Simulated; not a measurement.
# O6Cu3LuBa2, PBEsol: a self-consistent calculation at fixed positions

Program: an electronic-structure code (development build), plane waves with its own PAW datasets. The cell matches entry 1534028 of the Crystallography Open Database, at 1.041 times its volume per atom.

## Input

Lengths are in Å, energies in eV and positions fractional. Keys for the starting density, mixing and convergence are left out.

```yaml
crystal:
  lattice:
    - [3.89119611, 0.0, 0.0]
    - [0.0, 3.89119611, 0.0]
    - [0.0, 0.0, 11.99918047]
  atoms:
    - { symbol: O, position: [0.0, 0.0, 0.1521] }
    - { symbol: O, position: [0.0, 0.0, 0.8479] }
    - { symbol: Cu, position: [0.0, 0.0, 0.3636] }
    - { symbol: Cu, position: [0.0, 0.0, 0.6364] }
    - { symbol: Lu, position: [0.5, 0.5, 0.5] }
    - { symbol: Ba, position: [0.5, 0.5, 0.1957] }
    - { symbol: Ba, position: [0.5, 0.5, 0.8043] }
    - { symbol: Cu, position: [0.0, 0.0, 0.0] }
    - { symbol: O, position: [0.0, 0.5, 0.3816] }
    - { symbol: O, position: [0.5, 0.0, 0.3816] }
    - { symbol: O, position: [0.0, 0.5, 0.6184] }
    - { symbol: O, position: [0.5, 0.0, 0.6184] }
kpoints:
  mp_grid: { grid: [5, 5, 2], shift: [0.5, 0.5, 0.0] }
magnetization:
  spin_polarized: false
scf:
  occupations: { method: fermi_dirac }
  lower_state_search: "off"
hamiltonian:
  pseudopotentials: { kind: paw }
  xc: pbesol
basis:
  ecutwfc: 420
```

## Result

- Free energy: -49475.8155 eV per cell, -4122.9846 eV per atom (its zero depends on the PAW datasets)
- Energy extrapolated to zero smearing: -49475.7561 eV per cell
- Valence electrons: 138
- k-points at the start of the run: 12
- Spin: not polarised

Electrons near each atom are the smooth valence density's integral over a sphere (radii in Å: O 0.95, Cu 1.40, Lu 1.40, Ba 1.40). The spheres may overlap, only waves up to 11 Å⁻¹ are summed, and the values aren't ionic charges.

| Atom | Electrons |
|---|---|
| O 1 | 5.58 |
| O 2 | 5.58 |
| Cu 3 | 19.08 |
| Cu 4 | 19.08 |
| Lu 5 | 22.87 |
| Ba 6 | 7.38 |
| Ba 7 | 7.38 |
| Cu 8 | 19.05 |
| O 9 | 5.64 |
| O 10 | 5.64 |
| O 11 | 5.64 |
| O 12 | 5.64 |

Long-wave Fourier components of the smooth valence density, as its integral over the cell times exp(-iG·r), in electrons:

| h k l | d, Å | Re | Im |
|---|---|---|---|
| 0 0 1 | 11.999 | -34.4 | 0.00 |
| 0 0 2 | 6.000 | 21.4 | 0.00 |
| 0 0 3 | 4.000 | 17.1 | 0.00 |
| 0 1 0 | 3.891 | 28.6 | 0.00 |
| 1 0 0 | 3.891 | 28.6 | 0.00 |
| 0 1 1 | 3.701 | 17.0 | 0.00 |
| 0 1 -1 | 3.701 | 17.0 | 0.00 |
| 1 0 1 | 3.701 | 17.0 | 0.00 |
| 1 0 -1 | 3.701 | 17.0 | 0.00 |
| 0 1 2 | 3.265 | -4.21 | 0.00 |
| 0 1 -2 | 3.265 | -4.21 | 0.00 |
| 1 0 2 | 3.265 | -4.21 | 0.00 |
| 1 0 -2 | 3.265 | -4.21 | 0.00 |
| 0 0 4 | 3.000 | -19.3 | 0.00 |

This state isn't known to be the ground state.
